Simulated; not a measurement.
# La4Fe6, PBE: a self-consistent calculation at fixed positions

Program: an electronic-structure code (development build), plane waves with its own PAW datasets. The cell is a known structure type with other elements put in, then strained and with its atoms displaced. It was generated, and needn't be a real material.

## Input

Lengths are in Å, energies in eV and positions fractional. Keys for the starting density, mixing and convergence are left out.

```yaml
crystal:
  lattice:
    - [3.92216, 0.110133, 0.119883]
    - [-1.865702, 3.299703, -0.056644]
    - [0.525714, 0.016695, 16.09104]
  atoms:
    - { symbol: La, position: [0.987336, 0.985127, 0.389791] }
    - { symbol: La, position: [0.990567, 0.988117, 0.889402] }
    - { symbol: La, position: [0.004158, 0.006205, 0.107277] }
    - { symbol: La, position: [0.022672, 0.024147, 0.610786] }
    - { symbol: Fe, position: [0.657454, 0.335375, 0.249214] }
    - { symbol: Fe, position: [0.306971, 0.654004, 0.753154] }
    - { symbol: Fe, position: [0.667839, 0.355427, 0.502852] }
    - { symbol: Fe, position: [0.334003, 0.673084, 0.001325] }
    - { symbol: Fe, position: [0.652209, 0.303949, 0.002264] }
    - { symbol: Fe, position: [0.324558, 0.647402, 0.495959] }
kpoints:
  mp_grid: { grid: [5, 5, 2], shift: [0.5, 0.0, 0.5] }
magnetization:
  spin_polarized: false
scf:
  occupations: { method: fermi_dirac }
  lower_state_search: "off"
hamiltonian:
  pseudopotentials: { kind: paw }
  xc: pbe
basis:
  ecutwfc: 420
```

## Result

- Free energy: -51876.2820 eV per cell, -5187.6282 eV per atom (its zero depends on the PAW datasets)
- Energy extrapolated to zero smearing: -51875.8961 eV per cell
- Valence electrons: 140
- k-points at the start of the run: 25
- Spin: not polarised

Electrons near each atom are the smooth valence density's integral over a sphere (radii in Å: La 1.40, Fe 1.40). The spheres may overlap, only waves up to 11 Å⁻¹ are summed, and the values aren't ionic charges.

| Atom | Electrons |
|---|---|
| La 1 | 8.42 |
| La 2 | 8.42 |
| La 3 | 8.46 |
| La 4 | 8.41 |
| Fe 5 | 15.14 |
| Fe 6 | 15.17 |
| Fe 7 | 16.35 |
| Fe 8 | 16.38 |
| Fe 9 | 16.38 |
| Fe 10 | 16.35 |

Long-wave Fourier components of the smooth valence density, as its integral over the cell times exp(-iG·r), in electrons:

| h k l | d, Å | Re | Im |
|---|---|---|---|
| 0 0 1 | 16.067 | 0.53 | -0.28 |
| 0 0 2 | 8.034 | 37.6 | 0.06 |
| 0 0 3 | 5.356 | -0.62 | -1.55 |
| 0 0 4 | 4.017 | 56.5 | -1.98 |
| 1 0 0 | 3.464 | -16.1 | -2.27 |
| 1 0 1 | 3.426 | 20.1 | 2.57 |
| 0 1 0 | 3.351 | -18.5 | -1.11 |
| 1 0 -1 | 3.348 | -23.1 | -2.79 |
| 1 -1 0 | 3.298 | -16.8 | -0.93 |
| 0 1 -1 | 3.281 | 24.5 | 0.12 |
| 0 1 1 | 3.280 | -14.4 | -0.81 |
| 1 -1 1 | 3.265 | -23.7 | -0.46 |
| 1 0 2 | 3.247 | -9.82 | 0.54 |
| 0 0 5 | 3.213 | 1.45 | -2.36 |

This state isn't known to be the ground state.
